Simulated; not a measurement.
# N2Ag2O2C2, PBE: a self-consistent calculation at fixed positions

Program: an electronic-structure code (development build), plane waves with its own PAW datasets. The cell is strained, with displaced atoms. It was generated, and needn't be a real material.

## Input

Lengths are in Å, energies in eV and positions fractional. Keys for the starting density, mixing and convergence are left out.

```yaml
crystal:
  lattice:
    - [5.682245, 0.047343, 0.090603]
    - [0.055119, 6.385086, -0.052623]
    - [0.05655, -0.028211, 3.28832]
  atoms:
    - { symbol: "N", position: [0.784609, 0.247975, 0.21961] }
    - { symbol: "N", position: [0.209597, 0.74867, 0.784262] }
    - { symbol: Ag, position: [0.985655, 0.993705, 0.991803] }
    - { symbol: Ag, position: [0.000182, 0.502766, 0.012079] }
    - { symbol: O, position: [0.37591, 0.243763, 0.452051] }
    - { symbol: O, position: [0.613387, 0.750933, 0.573812] }
    - { symbol: C, position: [0.570741, 0.247085, 0.310834] }
    - { symbol: C, position: [0.416296, 0.746689, 0.65883] }
kpoints:
  mp_grid: { grid: [3, 3, 6], shift: [0.5, 0.5, 0.0] }
magnetization:
  spin_polarized: false
scf:
  occupations: { method: fermi_dirac }
  lower_state_search: "off"
hamiltonian:
  pseudopotentials: { kind: paw }
  xc: pbe
basis:
  ecutwfc: 420
```

## Result

- Free energy: -17582.5764 eV per cell, -2197.8220 eV per atom (its zero depends on the PAW datasets)
- Energy extrapolated to zero smearing: -17582.5764 eV per cell
- Valence electrons: 68
- k-points at the start of the run: 28
- Spin: not polarised

Electrons near each atom are the smooth valence density's integral over a sphere (radii in Å: N 1.02, Ag 1.40, O 0.95, C 1.06). The spheres may overlap, only waves up to 11 Å⁻¹ are summed, and the values aren't ionic charges.

| Atom | Electrons |
|---|---|
| N 1 | 5.30 |
| N 2 | 5.35 |
| Ag 3 | 18.09 |
| Ag 4 | 18.01 |
| O 5 | 5.97 |
| O 6 | 6.06 |
| C 7 | 5.46 |
| C 8 | 5.71 |

Long-wave Fourier components of the smooth valence density, as its integral over the cell times exp(-iG·r), in electrons:

| h k l | d, Å | Re | Im |
|---|---|---|---|
| 0 1 0 | 6.384 | 0.26 | 0.98 |
| 1 0 0 | 5.679 | 21.7 | 1.01 |
| 1 1 0 | 4.280 | 3.45 | 2.29 |
| 1 -1 0 | 4.207 | -3.88 | 0.51 |
| 0 0 1 | 3.287 | 17.5 | 0.18 |
| 0 2 0 | 3.192 | 5.49 | -0.05 |
| 0 1 -1 | 2.943 | 13.2 | -0.70 |
| 0 1 1 | 2.902 | -13.4 | 2.08 |
| 1 0 1 | 2.887 | 37.9 | 1.07 |
| 2 0 0 | 2.840 | 20.9 | 2.14 |
| 1 0 -1 | 2.804 | 25.9 | 2.10 |
| 1 2 0 | 2.803 | 31.8 | 2.20 |
| 1 -2 0 | 2.762 | 32.1 | 0.55 |
| 1 -1 1 | 2.636 | -9.05 | 2.04 |

This state isn't known to be the ground state.
